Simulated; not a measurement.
# I6Y2, r2SCAN: a self-consistent calculation at fixed positions

Program: an electronic-structure code (development build), plane waves with its own PAW datasets. The cell is strained, with displaced atoms. It was generated, and needn't be a real material.

## Input

Lengths are in Å, energies in eV and positions fractional. Keys for the starting density, mixing and convergence are left out.

```yaml
crystal:
  lattice:
    - [7.342988, 0.244749, -0.009908]
    - [-3.459535, 6.401849, 0.030257]
    - [-3.610052, 2.07953, 6.865283]
  atoms:
    - { symbol: I, position: [0.059064, 0.580667, 0.243677] }
    - { symbol: I, position: [0.420586, 0.236191, 0.250612] }
    - { symbol: I, position: [0.77242, 0.931953, 0.26113] }
    - { symbol: I, position: [0.916659, 0.400059, 0.740402] }
    - { symbol: I, position: [0.601539, 0.760685, 0.773238] }
    - { symbol: I, position: [0.230369, 0.057631, 0.743246] }
    - { symbol: "Y", position: [0.162767, 0.827223, 0.490418] }
    - { symbol: "Y", position: [0.833544, 0.165104, 0.507038] }
kpoints:
  mp_grid: { grid: [3, 3, 3], shift: [0.5, 0.0, 0.5] }
magnetization:
  spin_polarized: false
scf:
  occupations: { method: fermi_dirac }
  lower_state_search: "off"
hamiltonian:
  pseudopotentials: { kind: paw }
  xc: r2scan
basis:
  ecutwfc: 500
```

## Result

- Free energy: -52900.2817 eV per cell, -6612.5352 eV per atom (its zero depends on the PAW datasets)
- Energy extrapolated to zero smearing: -52900.2817 eV per cell
- Valence electrons: 124
- k-points at the start of the run: 14
- Spin: not polarised

Electrons near each atom are the smooth valence density's integral over a sphere (radii in Å: I 1.40, Y 1.40). The spheres may overlap, only waves up to 11 Å⁻¹ are summed, and the values aren't ionic charges.

| Atom | Electrons |
|---|---|
| I 1 | 15.18 |
| I 2 | 15.16 |
| I 3 | 15.20 |
| I 4 | 15.19 |
| I 5 | 15.14 |
| I 6 | 15.19 |
| Y 7 | 8.78 |
| Y 8 | 8.85 |

Long-wave Fourier components of the smooth valence density, as the integral over the cell of the density times exp(-iG·r), in electrons:

| h k l | d, Å | Re | Im |
|---|---|---|---|
| 0 0 1 | 6.852 | -18.0 | -0.27 |
| 1 0 0 | 6.266 | 14.5 | 3.87 |
| 0 1 0 | 6.195 | 13.1 | -0.41 |
| 1 -1 -1 | 5.961 | 13.8 | 0.26 |
| 1 0 -1 | 5.536 | -10.4 | 0.21 |
| 0 1 1 | 5.522 | -10.5 | 3.56 |
| 1 -1 0 | 5.304 | -8.59 | -1.96 |
| 1 0 1 | 4.052 | -8.78 | -0.01 |
| 0 1 -1 | 4.019 | -6.40 | 1.37 |
| 1 -1 -2 | 3.973 | -1.89 | -2.29 |
| 1 1 0 | 3.849 | -20.5 | -0.56 |
| 2 -1 -1 | 3.666 | -21.0 | 1.07 |
| 1 -2 -1 | 3.633 | -25.6 | 1.95 |
| 0 1 2 | 3.489 | -3.40 | 3.74 |

This state isn't known to be the ground state.
